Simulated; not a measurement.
# F6CoSn, PBE +U: a self-consistent calculation at fixed positions

Program: an electronic-structure code (development build), plane waves with its own PAW datasets. The cell is a slab in vacuum. It was generated, and needn't be a real material.

## Input

Lengths are in Å, energies in eV and positions fractional. Keys for the starting density, mixing and convergence are left out.

```yaml
crystal:
  lattice:
    - [5.378097, 0.0, 0.0]
    - [-2.698482, 4.898299, 0.0]
    - [0.0, 0.0, 20.30082903]
  atoms:
    - { symbol: F, position: [0.836833, 0.212874, 0.41870211] }
    - { symbol: F, position: [0.679365, 0.048746, 0.55155349] }
    - { symbol: F, position: [0.198751, 0.111964, 0.51108203] }
    - { symbol: F, position: [0.290692, 0.714524, 0.44457461] }
    - { symbol: F, position: [0.824119, 0.550101, 0.54582577] }
    - { symbol: F, position: [0.28594, 0.45771, 0.58129789] }
    - { symbol: Co, position: [0.570394, 0.460984, 0.44048075] }
    - { symbol: Sn, position: [0.252197, 0.842413, 0.53818373] }
kpoints:
  mp_grid: { grid: [4, 4, 1], shift: [0.0, 0.5, 0.0] }
magnetization:
  spin_polarized: true
scf:
  occupations: { method: methfessel_paxton, width: 0.1118 }
hamiltonian:
  pseudopotentials: { kind: paw }
  xc: pbe
  hubbard:
    projectors: all-electron-ortho-atomic
    sites: [{ species: Co, l: d, u_eff: 5.74 }]
efield:
  axis: 3
  dipole_correction: true
  amplitude: 0.159
basis:
  ecutwfc: 420
```

## Result

- Free energy: -15992.8685 eV per cell, -1999.1086 eV per atom (its zero depends on the PAW datasets)
- Energy extrapolated to zero smearing: -15992.8685 eV per cell
- Valence electrons: 73
- k-points at the start of the run: 8
- Spin: collinear
- Total spin moment of the cell: about 3.0 μB

Electrons near each atom are the smooth valence density's integral over a sphere (radii in Å: F 0.96, Co 1.39, Sn 1.40). The spheres may overlap, only waves up to 11 Å⁻¹ are summed, and the values aren't ionic charges. The spin moments are the program's own, from other spheres that don't overlap.

| Atom | Electrons | Spin moment, μB |
|---|---|---|
| F 1 | 6.54 | -0.02 |
| F 2 | 6.62 | 0.00 |
| F 3 | 6.80 | 0.01 |
| F 4 | 6.65 | 0.00 |
| F 5 | 6.61 | 0.02 |
| F 6 | 6.55 | 0.00 |
| Co 7 | 15.19 | 2.82 |
| Sn 8 | 12.68 | 0.00 |

Eigenvalues of the Hubbard occupation matrices (spin up; spin down):

- Co 7 3d: 1.00 1.00 1.00 1.00 1.00; 0.01 0.02 0.06 1.00 1.00

Long-wave Fourier components of the smooth valence density, as the integral over the cell of the density times exp(-iG·r), in electrons:

| h k l | d, Å | Re | Im |
|---|---|---|---|
| 0 0 1 | 20.301 | -68.0 | -0.53 |
| 0 0 2 | 10.150 | 54.0 | 0.58 |
| 0 0 3 | 6.767 | -34.3 | 0.19 |
| 0 0 4 | 5.075 | 13.2 | -1.84 |
| 0 1 0 | 4.898 | -9.49 | -0.61 |
| 0 1 1 | 4.762 | 4.89 | 3.50 |
| 0 1 -1 | 4.762 | 11.2 | -3.60 |
| 1 -1 0 | 4.718 | -5.19 | -6.10 |
| 1 0 0 | 4.711 | -10.6 | -5.63 |
| 1 -1 1 | 4.596 | 3.75 | 5.26 |
| 1 -1 -1 | 4.596 | 5.81 | 8.29 |
| 1 0 1 | 4.589 | 15.0 | 8.61 |
| 1 0 -1 | 4.589 | 4.55 | 2.91 |
| 0 1 2 | 4.412 | 1.46 | -5.35 |

This state isn't known to be the ground state.
